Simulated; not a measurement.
# O6Ti2Hg2, revPBE: a self-consistent calculation at fixed positions

Program: an electronic-structure code (development build), plane waves with its own PAW datasets. The cell matches entry 1528887 of the Crystallography Open Database, at 1.048 times its volume per atom.

## Input

Lengths are in Å, energies in eV and positions fractional. Keys for the starting density, mixing and convergence are left out.

```yaml
crystal:
  lattice:
    - [2.731399, 4.73092, 0.0]
    - [-2.731399, 4.73092, 0.0]
    - [-2.731399, 1.57697, 4.606085]
  atoms:
    - { symbol: O, position: [0.665, 0.085, 0.75] }
    - { symbol: O, position: [0.25, 0.915, 0.75] }
    - { symbol: O, position: [0.835, 0.5, 0.75] }
    - { symbol: O, position: [0.75, 0.085, 0.25] }
    - { symbol: O, position: [0.335, 0.915, 0.25] }
    - { symbol: O, position: [0.165, 0.5, 0.25] }
    - { symbol: Ti, position: [0.0, 0.0, 0.0] }
    - { symbol: Ti, position: [0.5, 0.0, 0.5] }
    - { symbol: Hg, position: [0.25, 0.5, 0.75] }
    - { symbol: Hg, position: [0.75, 0.5, 0.25] }
kpoints:
  mp_grid: { grid: [4, 5, 4], shift: [0.5, 0.5, 0.0] }
magnetization:
  spin_polarized: false
scf:
  occupations: { method: fermi_dirac, width: 0.119 }
  lower_state_search: "off"
hamiltonian:
  pseudopotentials: { kind: paw }
  xc: revpbe
basis:
  ecutwfc: 420
```

## Result

- Free energy: -36068.7383 eV per cell, -3606.8738 eV per atom (its zero depends on the PAW datasets)
- Energy extrapolated to zero smearing: -36068.7381 eV per cell
- Valence electrons: 100
- k-points at the start of the run: 40
- Spin: not polarised

Electrons near each atom are the smooth valence density's integral over a sphere (radii in Å: O 0.95, Ti 1.40, Hg 1.40). The spheres may overlap, only waves up to 11 Å⁻¹ are summed, and the values aren't ionic charges.

| Atom | Electrons |
|---|---|
| O 1 | 5.66 |
| O 2 | 5.66 |
| O 3 | 5.66 |
| O 4 | 5.66 |
| O 5 | 5.66 |
| O 6 | 5.66 |
| Ti 7 | 11.54 |
| Ti 8 | 11.54 |
| Hg 9 | 18.45 |
| Hg 10 | 18.45 |

Long-wave Fourier components of the smooth valence density, as its integral over the cell times exp(-iG·r), in electrons:

| h k l | d, Å | Re | Im |
|---|---|---|---|
| 1 0 -1 | 3.904 | -5.39 | 0.00 |
| 0 1 0 | 3.904 | -5.39 | 0.00 |
| 1 1 1 | 3.904 | -5.39 | 0.00 |
| 0 1 2 | 2.790 | 30.7 | 0.00 |
| 1 0 1 | 2.790 | 30.7 | 0.00 |
| 1 1 -1 | 2.790 | 30.7 | 0.00 |
| 1 -1 -1 | 2.731 | 25.9 | 0.00 |
| 2 1 0 | 2.731 | 25.9 | 0.00 |
| 1 2 1 | 2.731 | 25.9 | 0.00 |
| 1 -1 0 | 2.349 | -13.9 | 0.00 |
| 1 -1 -2 | 2.349 | 13.9 | 0.00 |
| 1 2 2 | 2.349 | -13.9 | 0.00 |
| 2 1 1 | 2.349 | 13.9 | 0.00 |
| 2 1 -1 | 2.349 | -13.9 | 0.00 |

This state isn't known to be the ground state.
